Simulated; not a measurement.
# Gd2CoSi4Al6, a composed functional: a self-consistent calculation at fixed positions

Program: an electronic-structure code (development build), plane waves with its own PAW datasets. The cell is a known structure type with other elements put in, at an estimated volume. It was generated, and needn't be a real material.

## Input

Lengths are in Å, energies in eV and positions fractional. Keys for the starting density, mixing and convergence are left out.

```yaml
crystal:
  lattice:
    - [4.131886, 0.0, 0.0]
    - [-2.065943, 3.578321, 0.0]
    - [-2.065943, 1.19277, 16.891665]
  atoms:
    - { symbol: Gd, position: [0.4336, 0.5664, 0.3009] }
    - { symbol: Gd, position: [0.5664, 0.4336, 0.6991] }
    - { symbol: Co, position: [0.0, 0.0, 0.0] }
    - { symbol: Si, position: [0.13524, 0.86476, 0.40572] }
    - { symbol: Si, position: [0.86476, 0.13524, 0.59428] }
    - { symbol: Si, position: [0.7335, 0.2665, 0.2004] }
    - { symbol: Si, position: [0.2665, 0.7335, 0.7996] }
    - { symbol: Al, position: [0.8149, 0.1851, 0.4446] }
    - { symbol: Al, position: [0.1851, 0.8149, 0.5554] }
    - { symbol: Al, position: [0.68168, 0.31832, 0.04494] }
    - { symbol: Al, position: [0.31832, 0.68168, 0.95506] }
    - { symbol: Al, position: [0.04966, 0.95034, 0.14898] }
    - { symbol: Al, position: [0.95034, 0.04966, 0.85102] }
kpoints:
  mp_grid: { grid: [5, 5, 1], shift: [0.5, 0.5, 0.5] }
magnetization:
  spin_polarized: false
scf:
  occupations: { method: fermi_dirac }
  lower_state_search: standard
hamiltonian:
  pseudopotentials: { kind: paw }
  xc: { exchange: r2scan, correlation: pbesol }
basis:
  ecutwfc: 500
```

## Result

- Free energy: -29660.6737 eV per cell, -2281.5903 eV per atom (its zero depends on the PAW datasets)
- Energy extrapolated to zero smearing: -29660.5034 eV per cell
- Valence electrons: 87
- k-points at the start of the run: 13 (the crystal's symmetry wasn't imposed)
- Spin: not polarised

Electrons near each atom are the smooth valence density's integral over a sphere (radii in Å: Gd 1.40, Co 1.39, Si 1.40, Al 1.40). The spheres may overlap, only waves up to 11 Å⁻¹ are summed, and the values aren't ionic charges.

| Atom | Electrons |
|---|---|
| Gd 1 | 15.88 |
| Gd 2 | 15.88 |
| Co 3 | 16.98 |
| Si 4 | 3.64 |
| Si 5 | 3.64 |
| Si 6 | 3.54 |
| Si 7 | 3.54 |
| Al 8 | 2.22 |
| Al 9 | 2.22 |
| Al 10 | 2.18 |
| Al 11 | 2.18 |
| Al 12 | 2.17 |
| Al 13 | 2.17 |

Long-wave Fourier components of the smooth valence density, as its integral over the cell times exp(-iG·r), in electrons:

| h k l | d, Å | Re | Im |
|---|---|---|---|
| 0 0 1 | 16.892 | 5.26 | 0.00 |
| 0 0 2 | 8.446 | -6.75 | 0.00 |
| 0 0 3 | 5.631 | 33.9 | 0.00 |
| 0 0 4 | 4.223 | 19.9 | 0.00 |
| 0 1 0 | 3.569 | -4.49 | 0.00 |
| 1 0 0 | 3.569 | -4.49 | 0.00 |
| 1 -1 -1 | 3.569 | -4.47 | 0.00 |
| 0 1 1 | 3.543 | 25.1 | 0.00 |
| 1 0 -1 | 3.543 | 25.1 | 0.00 |
| 1 -1 0 | 3.543 | 25.1 | 0.00 |
| 0 1 -1 | 3.444 | 11.3 | 0.00 |
| 1 0 1 | 3.444 | 11.3 | 0.00 |
| 1 -1 -2 | 3.444 | 11.3 | 0.00 |
| 0 0 5 | 3.378 | -3.18 | 0.00 |

This state isn't known to be the ground state.
